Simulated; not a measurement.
# Sn4Tl2Al2, PBEsol: a self-consistent calculation at fixed positions

Program: an electronic-structure code (development build), plane waves with its own PAW datasets. The cell is a known structure type with other elements put in, at an estimated volume. It was generated, and needn't be a real material.

## Input

Lengths are in Å, energies in eV and positions fractional. Keys for the starting density, mixing and convergence are left out.

```yaml
crystal:
  lattice:
    - [3.201513, 5.545178, 0.0]
    - [-3.201513, 5.545178, 0.0]
    - [-3.201513, 1.848389, 5.501898]
  atoms:
    - { symbol: Sn, position: [0.5, 0.5, 0.0] }
    - { symbol: Sn, position: [0.0, 0.5, 0.0] }
    - { symbol: Sn, position: [0.5, 0.0, 0.0] }
    - { symbol: Sn, position: [0.5, 0.0, 0.5] }
    - { symbol: Tl, position: [0.123, 0.754, 0.369] }
    - { symbol: Tl, position: [0.877, 0.246, 0.631] }
    - { symbol: Al, position: [0.381, 0.238, 0.143] }
    - { symbol: Al, position: [0.619, 0.762, 0.857] }
kpoints:
  mp_grid: { grid: [4, 4, 3], shift: [0.0, 0.5, 0.5] }
magnetization:
  spin_polarized: false
scf:
  occupations: { method: fermi_dirac }
  lower_state_search: "off"
hamiltonian:
  pseudopotentials: { kind: paw }
  xc: pbesol
basis:
  ecutwfc: 420
```

## Result

- Free energy: -47413.6199 eV per cell, -5926.7025 eV per atom (its zero depends on the PAW datasets)
- Energy extrapolated to zero smearing: -47413.5543 eV per cell
- Valence electrons: 88
- k-points at the start of the run: 16
- Spin: not polarised

Electrons near each atom are the smooth valence density's integral over a sphere (radii in Å: Sn 1.40, Tl 1.40, Al 1.40). The spheres may overlap, only waves up to 11 Å⁻¹ are summed, and the values aren't ionic charges.

| Atom | Electrons |
|---|---|
| Sn 1 | 12.95 |
| Sn 2 | 12.95 |
| Sn 3 | 12.94 |
| Sn 4 | 13.01 |
| Tl 5 | 11.17 |
| Tl 6 | 11.17 |
| Al 7 | 5.08 |
| Al 8 | 5.08 |

Long-wave Fourier components of the smooth valence density, as its integral over the cell times exp(-iG·r), in electrons:

| h k l | d, Å | Re | Im |
|---|---|---|---|
| 0 0 1 | 5.502 | 11.4 | 0.00 |
| 0 1 1 | 5.256 | -10.9 | 0.00 |
| 1 1 0 | 5.256 | -10.9 | 0.00 |
| 1 0 0 | 5.256 | -10.9 | 0.00 |
| 1 0 -1 | 4.603 | 0.75 | 0.00 |
| 0 1 0 | 4.603 | 0.73 | 0.00 |
| 1 1 1 | 4.603 | 0.75 | 0.00 |
| 0 1 2 | 3.310 | -16.9 | 0.00 |
| 1 1 -1 | 3.310 | -16.9 | 0.00 |
| 1 0 1 | 3.310 | -16.9 | 0.00 |
| 1 2 1 | 3.201 | 16.3 | 0.00 |
| 1 -1 -1 | 3.201 | 16.3 | 0.00 |
| 2 1 0 | 3.201 | 16.3 | 0.00 |
| 1 0 -2 | 2.837 | -24.4 | 0.00 |

This state isn't known to be the ground state.
